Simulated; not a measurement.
# Fe2S4, revPBE0: a self-consistent calculation at fixed positions

Program: an electronic-structure code (development build), plane waves with its own PAW datasets. The cell is a known structure type with other elements put in, then strained and with its atoms displaced. It was generated, and needn't be a real material.

## Input

Lengths are in Å, energies in eV and positions fractional. Keys for the starting density, mixing and convergence are left out.

```yaml
crystal:
  lattice:
    - [4.498465, -0.045422, 0.065121]
    - [-0.05466, 5.412513, 0.001652]
    - [0.048552, 0.001023, 3.208283]
  atoms:
    - { symbol: Fe, position: [0.999612, 0.006803, 0.989119], spin: 4.0 }
    - { symbol: Fe, position: [0.492086, 0.477688, 0.519815], spin: 4.0 }
    - { symbol: S, position: [0.226008, 0.35267, 0.981714] }
    - { symbol: S, position: [0.793227, 0.613308, 0.984581] }
    - { symbol: S, position: [0.711524, 0.146729, 0.504414] }
    - { symbol: S, position: [0.276459, 0.888846, 0.482075] }
kpoints:
  mp_grid: { grid: [2, 2, 3], shift: [0, 0, 0] }
magnetization:
  spin_polarized: true
scf:
  occupations: { method: fermi_dirac, width: 0.0287 }
hamiltonian:
  pseudopotentials: { kind: paw }
  xc: revpbe0
basis:
  ecutwfc: 420
```

## Result

The hybrid ran on the mesh above. Its free energy and density were then corrected to a 4×4×6 mesh, by adding the change that a revPBE run showed between the two meshes.

- Free energy: -12582.4559 eV per cell, -2097.0760 eV per atom (its zero depends on the PAW datasets)
- Valence electrons: 56
- k-points at the start of the run: 8
- Spin: collinear, with every site's spin moment under 0.01 μB

Electrons near each atom are the smooth valence density's integral over a sphere (radii in Å: Fe 1.40, S 1.32). The spheres may overlap, only waves up to 11 Å⁻¹ are summed, and the values aren't ionic charges.

| Atom | Electrons |
|---|---|
| Fe 1 | 17.01 |
| Fe 2 | 17.09 |
| S 3 | 5.85 |
| S 4 | 5.55 |
| S 5 | 5.72 |
| S 6 | 5.60 |

Long-wave Fourier components of the smooth valence density, as its integral over the cell times exp(-iG·r), in electrons:

| h k l | d, Å | Re | Im |
|---|---|---|---|
| 0 1 0 | 5.412 | 0.18 | -3.96 |
| 1 0 0 | 4.496 | 0.07 | -0.80 |
| 1 -1 0 | 3.493 | 23.1 | -2.02 |
| 1 1 0 | 3.425 | 22.6 | 1.30 |
| 0 0 1 | 3.207 | 0.07 | 2.68 |
| 0 1 1 | 2.760 | 16.2 | 0.03 |
| 0 1 -1 | 2.758 | 15.2 | 2.16 |
| 0 2 0 | 2.706 | 20.7 | 2.07 |
| 1 0 1 | 2.648 | 22.7 | 0.01 |
| 1 0 -1 | 2.575 | 22.4 | 1.01 |
| 1 -1 1 | 2.389 | 4.31 | 3.66 |
| 1 1 1 | 2.369 | -4.39 | -0.72 |
| 1 -2 0 | 2.339 | -5.37 | 3.25 |
| 1 -1 -1 | 2.337 | 4.09 | -0.73 |

This state isn't known to be the ground state. A hybrid can settle in a wrong state on a partly filled d or f shell, so these values are doubtful.
